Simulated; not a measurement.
# WOCl3, LDA with spin-orbit coupling: a self-consistent calculation at fixed positions

Program: an electronic-structure code (development build), plane waves with its own PAW datasets. The cell is a crystal's, with a point defect. It was generated, and needn't be a real material.

## Input

Lengths are in Å, energies in eV and positions fractional. Keys for the starting density, mixing and convergence are left out.

```yaml
crystal:
  lattice:
    - [-0.009696, 0.002133, 3.951159]
    - [3.986748, -4.08511, 1.963025]
    - [4.160208, 4.248875, -1.983606]
  atoms:
    - { symbol: W, position: [0.99589, 0.999912, 0.001146], spin: 1, spin_axis: [-0.00245, 0.00054, 1.0] }
    - { symbol: O, position: [0.52109, 0.01205, 0.002654] }
    - { symbol: Cl, position: [0.334071, 0.802274, 0.347118] }
    - { symbol: Cl, position: [0.137798, 0.67749, 0.815072] }
    - { symbol: Cl, position: [0.828707, 0.184154, 0.665257] }
kpoints:
  mp_grid: { grid: [5, 3, 3], shift: [0.5, 0.0, 0.0] }
magnetization:
  noncollinear: true
  spin_orbit: true
scf:
  occupations: { method: fermi_dirac }
hamiltonian:
  pseudopotentials: { kind: paw_fr }
  xc: lda
basis:
  ecutwfc: 420
```

## Result

- Free energy: -13842.6824 eV per cell, -2768.5365 eV per atom (its zero depends on the PAW datasets)
- Energy extrapolated to zero smearing: -13842.6224 eV per cell
- Valence electrons: 41
- k-points at the start of the run: 45
- Spin: spinor wavefunctions
- Total spin moment of the cell: about (0.3, -0.1, 0.5) μB

Electrons near each atom are the smooth valence density's integral over a sphere (radii in Å: W 1.40, O 0.95, Cl 1.28). The spheres may overlap, only waves up to 11 Å⁻¹ are summed, and the values aren't ionic charges. The spin moments are the program's own, under a smooth weight round each atom that overlaps its neighbours', so an atom can show some of a neighbour's spin and they needn't add up to the total.

| Atom | Electrons | Spin moment (x, y, z), μB |
|---|---|---|
| W 1 | 12.79 | 0.14, -0.03, 0.28 |
| O 2 | 5.67 | 0.01, 0.00, 0.02 |
| Cl 3 | 6.15 | 0.01, -0.01, 0.02 |
| Cl 4 | 6.29 | 0.03, -0.01, 0.06 |
| Cl 5 | 6.19 | 0.01, 0.00, 0.03 |

Long-wave Fourier components of the smooth valence density, as the integral over the cell of the density times exp(-iG·r), in electrons:

| h k l | d, Å | Re | Im |
|---|---|---|---|
| 0 0 1 | 5.942 | 12.9 | 5.49 |
| 0 1 0 | 5.711 | 18.4 | 5.07 |
| 0 1 -1 | 4.166 | 8.07 | 2.72 |
| 0 1 1 | 4.071 | 15.4 | -0.59 |
| 1 0 0 | 3.572 | 6.26 | -2.33 |
| 1 1 -1 | 3.568 | 6.48 | 1.87 |
| 1 0 -1 | 3.562 | 8.25 | -6.33 |
| 1 1 0 | 3.548 | 12.3 | 1.67 |
| 0 0 2 | 2.971 | 6.22 | 2.65 |
| 0 2 0 | 2.855 | 4.39 | -3.49 |
| 1 1 -2 | 2.729 | -0.58 | -0.06 |
| 1 0 1 | 2.726 | 0.84 | 4.29 |
| 1 0 -2 | 2.712 | -5.40 | 2.80 |
| 1 1 1 | 2.702 | -3.65 | 5.66 |

This state isn't known to be the ground state.
